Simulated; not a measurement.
# O8B4Cl2Eu2, BLYP: a self-consistent calculation at fixed positions

Program: an electronic-structure code (development build), plane waves with its own PAW datasets. The cell is a known structure type with other elements put in, at an estimated volume. It was generated, and needn't be a real material.

## Input

Lengths are in Å, energies in eV and positions fractional. Keys for the starting density, mixing and convergence are left out.

```yaml
crystal:
  lattice:
    - [4.207497, 0.0, 0.0]
    - [2.020894, 6.260182, 0.0]
    - [0.108247, 1.143471, 8.058263]
  atoms:
    - { symbol: O, position: [0.5232, 0.6249, 0.1813] }
    - { symbol: O, position: [0.4768, 0.3751, 0.8187] }
    - { symbol: B, position: [0.4369, 0.4376, 0.1923] }
    - { symbol: B, position: [0.5631, 0.5624, 0.8077] }
    - { symbol: O, position: [0.6348, 0.2359, 0.2072] }
    - { symbol: O, position: [0.3652, 0.7641, 0.7928] }
    - { symbol: B, position: [0.8375, 0.6491, 0.1466] }
    - { symbol: B, position: [0.1625, 0.3509, 0.8534] }
    - { symbol: O, position: [0.1009, 0.464, 0.1761] }
    - { symbol: O, position: [0.8991, 0.536, 0.8239] }
    - { symbol: O, position: [0.8383, 0.8465, 0.081] }
    - { symbol: O, position: [0.1617, 0.1535, 0.919] }
    - { symbol: Cl, position: [0.853, 0.79676, 0.45737] }
    - { symbol: Cl, position: [0.147, 0.20324, 0.54263] }
    - { symbol: Eu, position: [0.21524, 0.03111, 0.22261] }
    - { symbol: Eu, position: [0.78476, 0.96889, 0.77739] }
kpoints:
  mp_grid: { grid: [5, 3, 3], shift: [0.5, 0.5, 0.0] }
magnetization:
  spin_polarized: false
scf:
  occupations: { method: fermi_dirac, width: 0.0131 }
  lower_state_search: "off"
hamiltonian:
  pseudopotentials: { kind: paw }
  xc: blyp
basis:
  ecutwfc: 420
```

## Result

- Free energy: -24933.7634 eV per cell, -1558.3602 eV per atom (its zero depends on the PAW datasets)
- Energy extrapolated to zero smearing: -24933.7634 eV per cell
- Valence electrons: 108
- k-points at the start of the run: 23
- Spin: not polarised

Electrons near each atom are the smooth valence density's integral over a sphere (radii in Å: O 0.95, B 1.15, Cl 1.28, Eu 1.40). The spheres may overlap, only waves up to 11 Å⁻¹ are summed, and the values aren't ionic charges.

| Atom | Electrons |
|---|---|
| O 1 | 6.05 |
| O 2 | 6.05 |
| B 3 | 5.53 |
| B 4 | 5.53 |
| O 5 | 5.90 |
| O 6 | 5.90 |
| B 7 | 5.43 |
| B 8 | 5.43 |
| O 9 | 6.08 |
| O 10 | 6.08 |
| O 11 | 5.89 |
| O 12 | 5.89 |
| Cl 13 | 6.22 |
| Cl 14 | 6.22 |
| Eu 15 | 14.48 |
| Eu 16 | 14.48 |

Long-wave Fourier components of the smooth valence density, as its integral over the cell times exp(-iG·r), in electrons:

| h k l | d, Å | Re | Im |
|---|---|---|---|
| 0 0 1 | 8.058 | 21.0 | 0.00 |
| 0 1 0 | 6.198 | 13.0 | 0.00 |
| 0 1 1 | 5.285 | -6.26 | 0.00 |
| 0 1 -1 | 4.610 | -0.93 | 0.00 |
| 0 0 2 | 4.029 | -33.5 | 0.00 |
| 1 0 0 | 4.002 | 6.29 | 0.00 |
| 1 1 0 | 3.965 | -6.31 | 0.00 |
| 1 1 1 | 3.644 | -9.43 | 0.00 |
| 1 0 -1 | 3.629 | 8.81 | 0.00 |
| 0 1 2 | 3.618 | -1.72 | 0.00 |
| 1 0 1 | 3.541 | -12.6 | 0.00 |
| 1 1 -1 | 3.477 | 10.6 | 0.00 |
| 0 1 -2 | 3.180 | -3.97 | 0.00 |
| 0 2 0 | 3.099 | 8.74 | 0.00 |

A later search on this cell and these settings reached a state 2.2 meV per atom lower, so the state above isn't the ground state.
